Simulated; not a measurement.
# Zn2Co4O8, PBE +U: a self-consistent calculation at fixed positions

Program: an electronic-structure code (development build), plane waves with its own PAW datasets. The cell is a known structure type with other elements put in, at an estimated volume. It was generated, and needn't be a real material.

## Input

Lengths are in Å, energies in eV and positions fractional. Keys for the starting density, mixing and convergence are left out.

```yaml
crystal:
  lattice:
    - [0.0, 4.13210962, 4.13210962]
    - [4.13210962, 0.0, 4.13210962]
    - [4.13210962, 4.13210962, 0.0]
  atoms:
    - { symbol: Zn, position: [0.125, 0.125, 0.125] }
    - { symbol: Zn, position: [0.875, 0.875, 0.875] }
    - { symbol: Co, position: [0.5, 0.5, 0.5] }
    - { symbol: Co, position: [0.0, 0.5, 0.5] }
    - { symbol: Co, position: [0.5, 0.5, 0.0] }
    - { symbol: Co, position: [0.5, 0.0, 0.5] }
    - { symbol: O, position: [0.2675, 0.2675, 0.2675] }
    - { symbol: O, position: [0.3025, 0.7325, 0.7325] }
    - { symbol: O, position: [0.2675, 0.2675, 0.6975] }
    - { symbol: O, position: [0.7325, 0.3025, 0.7325] }
    - { symbol: O, position: [0.6975, 0.2675, 0.2675] }
    - { symbol: O, position: [0.7325, 0.7325, 0.7325] }
    - { symbol: O, position: [0.2675, 0.6975, 0.2675] }
    - { symbol: O, position: [0.7325, 0.7325, 0.3025] }
kpoints:
  mp_grid: { grid: [4, 4, 4], shift: [0.0, 0.0, 0.0] }
magnetization:
  spin_polarized: true
scf:
  occupations: { method: tetrahedron }
hamiltonian:
  pseudopotentials: { kind: paw }
  xc: pbe
  hubbard:
    projectors: all-electron-ortho-atomic
    sites:
      - { species: Co, l: d, u_eff: 2.2 }
      - { species: O, l: p, u_eff: 6.56 }
basis:
  ecutwfc: 420
```

## Result

- Free energy: -31654.6696 eV per cell, -2261.0478 eV per atom (its zero depends on the PAW datasets)
- Valence electrons: 140
- k-points at the start of the run: 8
- Spin: collinear, with every site's spin moment under 0.01 μB

Electrons near each atom are the smooth valence density's integral over a sphere (radii in Å: Zn 1.40, Co 1.39, O 0.95). The spheres may overlap, only waves up to 11 Å⁻¹ are summed, and the values aren't ionic charges.

| Atom | Electrons |
|---|---|
| Zn 1 | 11.34 |
| Zn 2 | 11.34 |
| Co 3 | 17.58 |
| Co 4 | 17.58 |
| Co 5 | 17.58 |
| Co 6 | 17.58 |
| O 7 | 5.78 |
| O 8 | 5.78 |
| O 9 | 5.78 |
| O 10 | 5.78 |
| O 11 | 5.78 |
| O 12 | 5.78 |
| O 13 | 5.78 |
| O 14 | 5.78 |

Long-wave Fourier components of the smooth valence density, as its integral over the cell times exp(-iG·r), in electrons:

| h k l | d, Å | Re | Im |
|---|---|---|---|
| 0 0 1 | 4.771 | -22.2 | 0.00 |
| 0 1 0 | 4.771 | -22.2 | 0.00 |
| 1 0 0 | 4.771 | -22.2 | 0.00 |
| 1 1 1 | 4.771 | 22.2 | 0.00 |
| 0 1 -1 | 2.922 | 18.1 | 0.00 |
| 1 0 -1 | 2.922 | 18.1 | 0.00 |
| 1 1 2 | 2.922 | -18.1 | 0.00 |
| 1 2 1 | 2.922 | -18.1 | 0.00 |
| 1 -1 0 | 2.922 | 18.1 | 0.00 |
| 2 1 1 | 2.922 | -18.1 | 0.00 |
| 0 1 2 | 2.492 | -31.2 | 0.00 |
| 0 2 1 | 2.492 | -31.2 | 0.00 |
| 1 0 2 | 2.492 | -31.2 | 0.00 |
| 1 1 -1 | 2.492 | 31.2 | 0.00 |

This state isn't known to be the ground state.
